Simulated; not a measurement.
# Mn2V2As2, a composed functional: a self-consistent calculation at fixed positions

Program: an electronic-structure code (development build), plane waves with its own PAW datasets. The cell is strained, with displaced atoms. It was generated, and needn't be a real material.

## Input

Lengths are in Å, energies in eV and positions fractional. Keys for the starting density, mixing and convergence are left out.

```yaml
crystal:
  lattice:
    - [3.626591, 0.027539, -0.003442]
    - [0.027539, 3.79141, 0.037237]
    - [-0.005995, 0.06486, 6.28697]
  atoms:
    - { symbol: Mn, position: [0.01678, 0.547977, 0.343692] }
    - { symbol: Mn, position: [0.549234, 0.988531, 0.681442] }
    - { symbol: V, position: [0.029339, 0.918833, 0.000193] }
    - { symbol: V, position: [0.510567, 0.483871, 0.992453] }
    - { symbol: As, position: [0.002141, 0.446702, 0.728881] }
    - { symbol: As, position: [0.560752, 0.994768, 0.235725] }
kpoints:
  mp_grid: { grid: [5, 5, 3], shift: [0.5, 0.0, 0.0] }
magnetization:
  spin_polarized: false
scf:
  occupations: { method: fermi_dirac }
  lower_state_search: "off"
hamiltonian:
  pseudopotentials: { kind: paw }
  xc: { exchange: r2scan, correlation: pbe }
basis:
  ecutwfc: 500
```

## Result

- Free energy: -23367.1617 eV per cell, -3894.5270 eV per atom (its zero depends on the PAW datasets)
- Energy extrapolated to zero smearing: -23367.0547 eV per cell
- Valence electrons: 86
- k-points at the start of the run: 38
- Spin: not polarised

Electrons near each atom are the smooth valence density's integral over a sphere (radii in Å: Mn 1.40, V 1.40, As 1.40). The spheres may overlap, only waves up to 11 Å⁻¹ are summed, and the values aren't ionic charges.

| Atom | Electrons |
|---|---|
| Mn 1 | 14.45 |
| Mn 2 | 14.49 |
| V 3 | 12.83 |
| V 4 | 12.74 |
| As 5 | 14.62 |
| As 6 | 14.67 |

Long-wave Fourier components of the smooth valence density, as its integral over the cell times exp(-iG·r), in electrons:

| h k l | d, Å | Re | Im |
|---|---|---|---|
| 0 0 1 | 6.286 | 9.34 | 1.53 |
| 0 1 0 | 3.791 | -0.04 | 4.77 |
| 1 0 0 | 3.626 | 1.16 | 5.28 |
| 0 1 1 | 3.275 | 8.38 | -0.44 |
| 0 1 -1 | 3.217 | -3.43 | 4.09 |
| 1 0 -1 | 3.144 | -4.09 | -2.67 |
| 0 0 2 | 3.143 | -14.1 | -2.00 |
| 1 0 1 | 3.138 | -4.01 | -0.14 |
| 1 1 0 | 2.640 | -20.8 | 9.08 |
| 1 -1 0 | 2.601 | -21.9 | 2.39 |
| 1 1 1 | 2.445 | 28.9 | -0.49 |
| 0 1 2 | 2.444 | -6.73 | -11.0 |
| 1 1 -1 | 2.423 | 15.4 | 1.06 |
| 1 -1 -1 | 2.417 | 24.7 | -5.96 |

This state isn't known to be the ground state.
